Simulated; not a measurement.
# Ta2Si6Re2, PBE0: a self-consistent calculation at fixed positions

Program: an electronic-structure code (development build), plane waves with its own PAW datasets. The cell is a known structure type with other elements put in, at an estimated volume. It was generated, and needn't be a real material.

## Input

Lengths are in Å, energies in eV and positions fractional. Keys for the starting density, mixing and convergence are left out.

```yaml
crystal:
  lattice:
    - [5.590125, 0.0, 0.0]
    - [-2.795062, 4.841193, 0.0]
    - [0.0, 0.0, 5.603322]
  atoms:
    - { symbol: Ta, position: [0.3333, 0.6667, 0.25] }
    - { symbol: Ta, position: [0.6666, 0.3333, 0.75] }
    - { symbol: Si, position: [0.774, 0.548, 0.25] }
    - { symbol: Si, position: [0.226, 0.774, 0.75] }
    - { symbol: Si, position: [0.452, 0.226, 0.25] }
    - { symbol: Si, position: [0.226, 0.452, 0.75] }
    - { symbol: Si, position: [0.774, 0.226, 0.25] }
    - { symbol: Si, position: [0.548, 0.774, 0.75] }
    - { symbol: Re, position: [0.0, 0.0, 0.0] }
    - { symbol: Re, position: [0.0, 0.0, 0.5] }
kpoints:
  mp_grid: { grid: [2, 2, 2], shift: [0, 0, 0] }
magnetization:
  spin_polarized: false
scf:
  occupations: { method: gaussian, width: 0.0176 }
hamiltonian:
  pseudopotentials: { kind: paw }
  xc: pbe0
basis:
  ecutwfc: 420
```

## Result

The hybrid ran on the mesh above. Its free energy and density were then corrected to a 4×4×3 mesh, by adding the change that a PBE run showed between the two meshes.

- Free energy: -45394.4673 eV per cell, -4539.4467 eV per atom (its zero depends on the PAW datasets)
- Valence electrons: 80
- k-points at the start of the run: 6
- Spin: not polarised

Electrons near each atom are the smooth valence density's integral over a sphere (radii in Å: Ta 1.40, Si 1.40, Re 1.40). The spheres may overlap, only waves up to 11 Å⁻¹ are summed, and the values aren't ionic charges.

| Atom | Electrons |
|---|---|
| Ta 1 | 10.90 |
| Ta 2 | 10.90 |
| Si 3 | 4.79 |
| Si 4 | 4.79 |
| Si 5 | 4.79 |
| Si 6 | 4.79 |
| Si 7 | 4.79 |
| Si 8 | 4.79 |
| Re 9 | 13.72 |
| Re 10 | 13.72 |

Long-wave Fourier components of the smooth valence density, as its integral over the cell times exp(-iG·r), in electrons:

| h k l | d, Å | Re | Im |
|---|---|---|---|
| 0 1 0 | 4.841 | 10.4 | 0.00 |
| 1 0 0 | 4.841 | 10.4 | 0.00 |
| 1 -1 0 | 4.841 | 10.4 | 0.00 |
| 0 1 1 | 3.663 | 7.69 | 0.00 |
| 0 1 -1 | 3.663 | -7.69 | 0.00 |
| 1 0 1 | 3.663 | -7.69 | 0.00 |
| 1 0 -1 | 3.663 | 7.69 | 0.00 |
| 1 -1 1 | 3.663 | 7.69 | 0.00 |
| 1 -1 -1 | 3.663 | -7.69 | 0.00 |
| 0 0 2 | 2.802 | -2.22 | 0.00 |
| 1 1 0 | 2.795 | 27.5 | 0.00 |
| 1 -2 0 | 2.795 | 27.5 | 0.00 |
| 2 -1 0 | 2.795 | 27.4 | 0.01 |
| 1 1 1 | 2.501 | -0.02 | 0.00 |

This state isn't known to be the ground state.
